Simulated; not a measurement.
# Sc2O2Ru2, PBE with spin-orbit coupling: a self-consistent calculation at fixed positions

Program: an electronic-structure code (development build), plane waves with its own PAW datasets. The cell is a known structure type with other elements put in, at an estimated volume. It was generated, and needn't be a real material.

## Input

Lengths are in Å, energies in eV and positions fractional. Keys for the starting density, mixing and convergence are left out.

```yaml
crystal:
  lattice:
    - [3.452072, 0.0, 0.0]
    - [0.0, 3.452072, 0.0]
    - [0.0, 0.0, 5.803163]
  atoms:
    - { symbol: Sc, position: [0.0, 0.5, 0.18] }
    - { symbol: Sc, position: [0.5, 0.0, 0.82] }
    - { symbol: O, position: [0.0, 0.0, 0.0] }
    - { symbol: O, position: [0.5, 0.5, 0.0] }
    - { symbol: Ru, position: [0.0, 0.5, 0.64], spin: 2, spin_axis: [1.0, 0.0, 0.0] }
    - { symbol: Ru, position: [0.5, 0.0, 0.36], spin: 2, spin_axis: [1.0, 0.0, 0.0] }
kpoints:
  mp_grid: { grid: [5, 5, 3], shift: [0.0, 0.0, 0.5] }
magnetization:
  noncollinear: true
  spin_orbit: true
scf:
  occupations: { method: methfessel_paxton, width: 0.1811 }
hamiltonian:
  pseudopotentials: { kind: paw_fr }
  xc: pbe
basis:
  ecutwfc: 420
```

## Result

- Free energy: -17167.1563 eV per cell, -2861.1927 eV per atom (its zero depends on the PAW datasets)
- Energy extrapolated to zero smearing: -17167.1551 eV per cell
- Valence electrons: 66
- k-points at the start of the run: 18
- Spin: spinor wavefunctions
- Total spin moment of the cell: about (2.7, 0.0, 0.0) μB

Electrons near each atom are the smooth valence density's integral over a sphere (radii in Å: Sc 1.40, O 0.95, Ru 1.40). The spheres may overlap, only waves up to 11 Å⁻¹ are summed, and the values aren't ionic charges. The spin moments are the program's own, under a smooth weight round each atom that overlaps its neighbours', so an atom can show some of a neighbour's spin and they needn't add up to the total.

| Atom | Electrons | Spin moment (x, y, z), μB |
|---|---|---|
| Sc 1 | 10.68 | 0.04, 0.00, 0.00 |
| Sc 2 | 10.68 | 0.04, 0.00, 0.00 |
| O 3 | 5.84 | 0.08, 0.00, 0.00 |
| O 4 | 5.84 | 0.08, 0.00, 0.00 |
| Ru 5 | 15.14 | 1.09, 0.00, 0.00 |
| Ru 6 | 15.14 | 1.09, 0.00, 0.00 |

Long-wave Fourier components of the smooth valence density, as its integral over the cell times exp(-iG·r), in electrons:

| h k l | d, Å | Re | Im |
|---|---|---|---|
| 0 0 1 | 5.803 | 1.20 | 0.00 |
| 0 1 1 | 2.967 | 0.00 | -3.23 |
| 0 1 -1 | 2.967 | 0.00 | 3.23 |
| 1 0 1 | 2.967 | 0.00 | 3.24 |
| 1 0 -1 | 2.967 | 0.00 | -3.24 |
| 0 0 2 | 2.902 | -2.39 | 0.00 |
| 1 1 0 | 2.441 | -18.4 | 0.00 |
| 1 -1 0 | 2.441 | -18.4 | 0.00 |
| 1 1 1 | 2.250 | 11.9 | 0.00 |
| 1 1 -1 | 2.250 | 11.9 | 0.00 |
| 1 -1 1 | 2.250 | 11.9 | 0.00 |
| 1 -1 -1 | 2.250 | 11.9 | 0.00 |
| 0 1 2 | 2.221 | 0.00 | 20.7 |
| 0 1 -2 | 2.221 | 0.00 | -20.7 |

This state isn't known to be the ground state.
